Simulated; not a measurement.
# La3Ge2Mg2O12, RPBE: a self-consistent calculation at fixed positions

Program: an electronic-structure code (development build), plane waves with its own PAW datasets. The cell is a crystal's, with a point defect. It was generated, and needn't be a real material.

## Input

Lengths are in Å, energies in eV and positions fractional. Keys for the starting density, mixing and convergence are left out.

```yaml
crystal:
  lattice:
    - [2.786581, 1.5873, 4.318356]
    - [-2.678967, 1.58657, 4.251861]
    - [-2.680231, -7.887638, 4.234884]
  atoms:
    - { symbol: La, position: [0.628124, 0.75493, 0.87159] }
    - { symbol: Ge, position: [0.745354, 0.51134, 0.241745] }
    - { symbol: Ge, position: [0.243979, 0.507061, 0.750191] }
    - { symbol: Mg, position: [0.992784, 0.00513, 0.997157] }
    - { symbol: Mg, position: [0.506401, 0.997177, 0.497128] }
    - { symbol: O, position: [0.087091, 0.260127, 0.390887] }
    - { symbol: O, position: [0.597136, 0.256948, 0.898723] }
    - { symbol: O, position: [0.913023, 0.687058, 0.126042] }
    - { symbol: O, position: [0.41288, 0.692335, 0.623585] }
    - { symbol: O, position: [0.600516, 0.787628, 0.347036] }
    - { symbol: O, position: [0.109228, 0.779752, 0.846519] }
    - { symbol: O, position: [0.579613, 0.326784, 0.366762] }
    - { symbol: O, position: [0.073706, 0.3262, 0.861554] }
    - { symbol: O, position: [0.886351, 0.207086, 0.160954] }
    - { symbol: O, position: [0.400957, 0.207993, 0.659764] }
    - { symbol: O, position: [0.425811, 0.740099, 0.104136] }
    - { symbol: O, position: [0.919336, 0.741483, 0.604486] }
    - { symbol: La, position: [0.378999, 0.239077, 0.129392] }
    - { symbol: La, position: [0.871213, 0.256763, 0.621709] }
kpoints:
  mp_grid: { grid: [4, 4, 2], shift: [0.5, 0.0, 0.5] }
magnetization:
  spin_polarized: false
scf:
  occupations: { method: cold, width: 0.212 }
  lower_state_search: "off"
hamiltonian:
  pseudopotentials: { kind: paw }
  xc: rpbe
basis:
  ecutwfc: 420
```

## Result

- Free energy: -38075.4184 eV per cell, -2003.9694 eV per atom (its zero depends on the PAW datasets)
- Energy extrapolated to zero smearing: -38075.4229 eV per cell
- Valence electrons: 153
- k-points at the start of the run: 16
- Spin: not polarised

Electrons near each atom are the smooth valence density's integral over a sphere (radii in Å: La 1.40, Ge 1.40, Mg 1.40, O 0.95). The spheres may overlap, only waves up to 11 Å⁻¹ are summed, and the values aren't ionic charges.

| Atom | Electrons |
|---|---|
| La 1 | 8.27 |
| Ge 2 | 15.50 |
| Ge 3 | 15.36 |
| Mg 4 | 10.10 |
| Mg 5 | 10.06 |
| O 6 | 5.60 |
| O 7 | 5.77 |
| O 8 | 5.78 |
| O 9 | 5.71 |
| O 10 | 5.68 |
| O 11 | 5.84 |
| O 12 | 5.63 |
| O 13 | 5.83 |
| O 14 | 5.70 |
| O 15 | 5.77 |
| O 16 | 5.81 |
| O 17 | 5.71 |
| La 18 | 8.20 |
| La 19 | 8.18 |

Long-wave Fourier components of the smooth valence density, as its integral over the cell times exp(-iG·r), in electrons:

| h k l | d, Å | Re | Im |
|---|---|---|---|
| 0 0 1 | 8.878 | 6.85 | 6.38 |
| 1 0 0 | 4.659 | -5.14 | 6.65 |
| 0 1 1 | 4.556 | -4.92 | 3.90 |
| 1 1 0 | 4.523 | -5.21 | -4.53 |
| 1 0 -1 | 4.476 | -10.4 | -6.60 |
| 0 0 2 | 4.439 | -10.8 | -6.82 |
| 0 1 0 | 4.413 | -10.7 | -4.55 |
| 1 1 1 | 4.281 | -12.2 | 6.45 |
| 1 0 1 | 3.846 | 38.4 | 3.48 |
| 1 1 -1 | 3.819 | 38.6 | 0.02 |
| 0 1 2 | 3.769 | 38.2 | 1.05 |
| 1 0 -2 | 3.555 | 1.77 | 4.01 |
| 0 1 -1 | 3.538 | 3.45 | 3.61 |
| 1 1 2 | 3.418 | 3.77 | -2.77 |

This state isn't known to be the ground state.
